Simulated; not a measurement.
# O2GeC2SH6, r2SCAN: a self-consistent calculation at fixed positions

Program: an electronic-structure code (development build), plane waves with its own PAW datasets. The system is an isolated atom, molecule or cluster in a periodic box.

## Input

Lengths are in Å, energies in eV and positions fractional. Keys for the starting density, mixing and convergence are left out.

```yaml
crystal:
  lattice:
    - [12.504851, 0.0, 0.0]
    - [0.0, 13.894306, 0.0]
    - [0.0, 0.0, 13.322009]
  atoms:
    - { symbol: O, position: [0.516829162, 0.34178458, 0.534584295] }
    - { symbol: Ge, position: [0.473151579, 0.417656744, 0.426060293] }
    - { symbol: O, position: [0.438863412, 0.544797905, 0.475004603] }
    - { symbol: C, position: [0.451906503, 0.536811794, 0.577059045] }
    - { symbol: C, position: [0.56677915, 0.555479237, 0.613720493] }
    - { symbol: S, position: [0.618271577, 0.65821542, 0.589248416] }
    - { symbol: H, position: [0.579640887, 0.374623776, 0.566406242] }
    - { symbol: H, position: [0.575666029, 0.428060111, 0.356467234] }
    - { symbol: H, position: [0.379761409, 0.37922318, 0.377998916] }
    - { symbol: H, position: [0.40186317, 0.603207984, 0.59883662] }
    - { symbol: H, position: [0.421664528, 0.478155539, 0.620662067] }
    - { symbol: H, position: [0.620238591, 0.502469966, 0.643532766] }
kpoints:
  mp_grid: { grid: [1, 1, 1], shift: [0.0, 0.0, 0.0] }
magnetization:
  spin_polarized: false
scf:
  occupations: { method: fermi_dirac, width: 0.09 }
  lower_state_search: "off"
hamiltonian:
  pseudopotentials: { kind: paw }
  xc: r2scan
basis:
  ecutwfc: 500
```

## Result

- Free energy: -6941.4735 eV per cell, -578.4561 eV per atom (its zero depends on the PAW datasets)
- Energy extrapolated to zero smearing: -6941.4734 eV per cell
- Valence electrons: 46
- k-points at the start of the run: 1
- Spin: not polarised

Electrons near each atom are the smooth valence density's integral over a sphere (radii in Å: O 0.95, Ge 1.40, C 1.06, S 1.32, H 0.66). The spheres may overlap, only waves up to 11 Å⁻¹ are summed, and the values aren't ionic charges.

| Atom | Electrons |
|---|---|
| O 1 | 5.80 |
| Ge 2 | 13.65 |
| O 3 | 5.86 |
| C 4 | 4.88 |
| C 5 | 4.41 |
| S 6 | 5.65 |
| H 7 | 0.97 |
| H 8 | 0.66 |
| H 9 | 0.75 |
| H 10 | 0.82 |
| H 11 | 0.92 |
| H 12 | 0.90 |

Long-wave Fourier components of the smooth valence density, as its integral over the cell times exp(-iG·r), in electrons:

| h k l | d, Å | Re | Im |
|---|---|---|---|
| 0 1 0 | 13.894 | -36.2 | -4.16 |
| 0 0 1 | 13.322 | -39.4 | 2.63 |
| 1 0 0 | 12.505 | -40.9 | 0.32 |
| 0 1 1 | 9.616 | 24.9 | 3.07 |
| 0 1 -1 | 9.616 | 37.0 | 5.42 |
| 1 1 0 | 9.295 | 29.4 | 6.77 |
| 1 -1 0 | 9.295 | 35.6 | -4.10 |
| 1 0 1 | 9.117 | 31.3 | -0.96 |
| 1 0 -1 | 9.117 | 39.4 | 1.78 |
| 1 1 1 | 7.623 | -18.0 | -7.69 |
| 1 1 -1 | 7.623 | -33.3 | -6.39 |
| 1 -1 1 | 7.623 | -32.4 | 4.87 |
| 1 -1 -1 | 7.623 | -28.1 | 2.17 |
| 0 2 0 | 6.947 | 15.3 | 6.10 |

This state isn't known to be the ground state.
